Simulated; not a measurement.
# Er2In4P4, PBE: a self-consistent calculation at fixed positions

Program: an electronic-structure code (development build), plane waves with its own PAW datasets. The cell is a known structure type with other elements put in, at an estimated volume. It was generated, and needn't be a real material.

## Input

Lengths are in Å, energies in eV and positions fractional. Keys for the starting density, mixing and convergence are left out.

```yaml
crystal:
  lattice:
    - [4.027875, 0.0, 0.0]
    - [-2.013937, 3.488247, 0.0]
    - [0.0, 0.0, 17.357873]
  atoms:
    - { symbol: Er, position: [0.0, 0.0, 0.0] }
    - { symbol: Er, position: [0.0, 0.0, 0.5] }
    - { symbol: In, position: [0.6667, 0.3333, 0.17155] }
    - { symbol: In, position: [0.3334, 0.6667, 0.67155] }
    - { symbol: In, position: [0.6667, 0.3333, 0.32845] }
    - { symbol: In, position: [0.3333, 0.6666, 0.82845] }
    - { symbol: P, position: [0.3333, 0.6667, 0.10706] }
    - { symbol: P, position: [0.6666, 0.3333, 0.60706] }
    - { symbol: P, position: [0.3333, 0.6667, 0.39294] }
    - { symbol: P, position: [0.6667, 0.3334, 0.89294] }
kpoints:
  mp_grid: { grid: [5, 5, 1], shift: [0.0, 0.0, 0.5] }
magnetization:
  spin_polarized: false
scf:
  occupations: { method: fermi_dirac }
  lower_state_search: "off"
hamiltonian:
  pseudopotentials: { kind: paw }
  xc: pbe
basis:
  ecutwfc: 420
```

## Result

- Free energy: -49592.3238 eV per cell, -4959.2324 eV per atom (its zero depends on the PAW datasets)
- Energy extrapolated to zero smearing: -49591.7515 eV per cell
- Valence electrons: 116
- k-points at the start of the run: 9
- Spin: not polarised

Electrons near each atom are the smooth valence density's integral over a sphere (radii in Å: Er 1.40, In 1.40, P 1.39). The spheres may overlap, only waves up to 11 Å⁻¹ are summed, and the values aren't ionic charges.

| Atom | Electrons |
|---|---|
| Er 1 | 19.99 |
| Er 2 | 19.99 |
| In 3 | 11.56 |
| In 4 | 11.56 |
| In 5 | 11.56 |
| In 6 | 11.56 |
| P 7 | 4.61 |
| P 8 | 4.61 |
| P 9 | 4.61 |
| P 10 | 4.61 |

Long-wave Fourier components of the smooth valence density, as its integral over the cell times exp(-iG·r), in electrons:

| h k l | d, Å | Re | Im |
|---|---|---|---|
| 0 0 2 | 8.679 | 18.7 | 0.00 |
| 0 0 4 | 4.340 | 8.81 | 0.00 |
| 0 1 0 | 3.488 | 9.80 | 0.00 |
| 1 0 0 | 3.488 | 9.80 | 0.00 |
| 1 -1 0 | 3.488 | 9.80 | 0.00 |
| 0 1 1 | 3.420 | -20.5 | -0.01 |
| 0 1 -1 | 3.420 | 20.5 | 0.00 |
| 1 0 1 | 3.420 | 20.5 | -0.01 |
| 1 0 -1 | 3.420 | -20.5 | 0.00 |
| 1 -1 1 | 3.420 | -20.5 | 0.01 |
| 1 -1 -1 | 3.420 | 20.5 | -0.01 |
| 0 1 2 | 3.237 | 38.5 | 0.00 |
| 0 1 -2 | 3.237 | 38.5 | 0.01 |
| 1 0 2 | 3.237 | 38.5 | 0.00 |

This state isn't known to be the ground state.
